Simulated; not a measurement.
# PLiS4Zn, a composed functional: a self-consistent calculation at fixed positions

Program: an electronic-structure code (development build), plane waves with its own PAW datasets. The cell is strained, with displaced atoms. It was generated, and needn't be a real material.

## Input

Lengths are in Å, energies in eV and positions fractional. Keys for the starting density, mixing and convergence are left out.

```yaml
crystal:
  lattice:
    - [-0.051253, 5.647942, 0.035558]
    - [5.608629, -0.051253, 0.015795]
    - [2.76642, 2.770725, -4.427147]
  atoms:
    - { symbol: P, position: [0.767417, 0.264955, 0.481393] }
    - { symbol: Li, position: [0.531746, 0.504617, 0.007753] }
    - { symbol: S, position: [0.379191, 0.913667, 0.744321] }
    - { symbol: S, position: [0.073652, 0.156271, 0.281514] }
    - { symbol: S, position: [0.874401, 0.359404, 0.707625] }
    - { symbol: S, position: [0.639067, 0.595299, 0.26045] }
    - { symbol: Zn, position: [0.02995, 0.993803, 0.988057] }
kpoints:
  mp_grid: { grid: [4, 4, 4], shift: [0.0, 0.5, 0.0] }
magnetization:
  spin_polarized: false
scf:
  occupations: { method: methfessel_paxton, width: 0.0311 }
  lower_state_search: "off"
hamiltonian:
  pseudopotentials: { kind: paw }
  xc:
    exchange: { pbe: { weight: 1.0, kappa: 0.938, mu: 0.2111 } }
    correlation: { pbe: { weight: 1.0, beta: 0.0678 } }
basis:
  ecutwfc: 420
```

## Result

- Free energy: -7884.4569 eV per cell, -1126.3510 eV per atom (its zero depends on the PAW datasets)
- Energy extrapolated to zero smearing: -7884.4569 eV per cell
- Valence electrons: 44
- k-points at the start of the run: 32
- Spin: not polarised

Electrons near each atom are the smooth valence density's integral over a sphere (radii in Å: P 1.39, Li 1.40, S 1.32, Zn 1.40). The spheres may overlap, only waves up to 11 Å⁻¹ are summed, and the values aren't ionic charges.

| Atom | Electrons |
|---|---|
| P 1 | 5.75 |
| Li 2 | 3.11 |
| S 3 | 5.52 |
| S 4 | 5.66 |
| S 5 | 5.59 |
| S 6 | 5.50 |
| Zn 7 | 11.63 |

Long-wave Fourier components of the smooth valence density, as the integral over the cell of the density times exp(-iG·r), in electrons:

| h k l | d, Å | Re | Im |
|---|---|---|---|
| 1 0 0 | 4.796 | 9.01 | 3.18 |
| 0 1 0 | 4.758 | 7.26 | -4.89 |
| 1 0 1 | 4.742 | 7.98 | -5.45 |
| 0 1 1 | 4.733 | 7.91 | 8.12 |
| 0 0 1 | 4.452 | 6.78 | 0.27 |
| 1 -1 0 | 4.016 | 8.25 | -2.08 |
| 1 1 1 | 3.943 | 8.65 | -0.41 |
| 1 -1 -1 | 2.989 | 10.6 | 6.57 |
| 1 -1 1 | 2.975 | 12.7 | -11.5 |
| 1 1 0 | 2.971 | 11.9 | -12.3 |
| 1 1 2 | 2.933 | 11.3 | 8.89 |
| 2 0 1 | 2.824 | 1.71 | -4.50 |
| 0 2 1 | 2.804 | 2.93 | 1.49 |
| 1 0 -1 | 2.641 | 4.16 | -2.44 |

This state isn't known to be the ground state.
